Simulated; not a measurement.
# Si2Ag2Sr, PBE: a self-consistent calculation at fixed positions

Program: an electronic-structure code (development build), plane waves with its own PAW datasets. The cell is strained, with displaced atoms. It was generated, and needn't be a real material.

## Input

Lengths are in Å, energies in eV and positions fractional. Keys for the starting density, mixing and convergence are left out.

```yaml
crystal:
  lattice:
    - [-0.020326, 4.363309, 0.016194]
    - [4.347875, -0.020326, -0.019017]
    - [2.186525, 2.152118, -5.248692]
  atoms:
    - { symbol: Si, position: [0.381059, 0.409532, 0.212965] }
    - { symbol: Si, position: [0.636192, 0.609261, 0.77158] }
    - { symbol: Ag, position: [0.737524, 0.241506, 0.505908] }
    - { symbol: Ag, position: [0.255036, 0.740676, 0.504524] }
    - { symbol: Sr, position: [0.999192, 0.002004, 0.006644] }
kpoints:
  mp_grid: { grid: [5, 5, 4], shift: [0.0, 0.0, 0.0] }
magnetization:
  spin_polarized: false
scf:
  occupations: { method: fermi_dirac }
  lower_state_search: "off"
hamiltonian:
  pseudopotentials: { kind: paw }
  xc: pbe
basis:
  ecutwfc: 420
```

## Result

- Free energy: -19998.3941 eV per cell, -3999.6788 eV per atom (its zero depends on the PAW datasets)
- Energy extrapolated to zero smearing: -19998.3692 eV per cell
- Valence electrons: 56
- k-points at the start of the run: 51
- Spin: not polarised

Electrons near each atom are the smooth valence density's integral over a sphere (radii in Å: Si 1.40, Ag 1.40, Sr 1.40). The spheres may overlap, only waves up to 11 Å⁻¹ are summed, and the values aren't ionic charges.

| Atom | Electrons |
|---|---|
| Si 1 | 3.37 |
| Si 2 | 3.45 |
| Ag 3 | 18.19 |
| Ag 4 | 18.20 |
| Sr 5 | 8.09 |

Long-wave Fourier components of the smooth valence density, as its integral over the cell times exp(-iG·r), in electrons:

| h k l | d, Å | Re | Im |
|---|---|---|---|
| 0 0 1 | 5.247 | -24.4 | 0.82 |
| 1 0 0 | 4.039 | 1.76 | 0.14 |
| 0 1 1 | 4.029 | 3.48 | -0.30 |
| 1 0 1 | 4.018 | 4.35 | -0.22 |
| 0 1 0 | 4.004 | 2.86 | 0.11 |
| 1 -1 0 | 3.094 | -18.7 | 0.94 |
| 1 1 1 | 3.066 | -18.6 | -1.58 |
| 1 0 -1 | 2.739 | 6.35 | 0.18 |
| 0 1 2 | 2.737 | 4.62 | -0.36 |
| 1 0 2 | 2.720 | 3.51 | -0.25 |
| 0 1 -1 | 2.714 | 4.60 | 0.05 |
| 1 -1 -1 | 2.679 | 27.0 | 0.24 |
| 1 -1 1 | 2.652 | 27.2 | -1.56 |
| 1 1 2 | 2.648 | 27.0 | -0.04 |

This state isn't known to be the ground state.
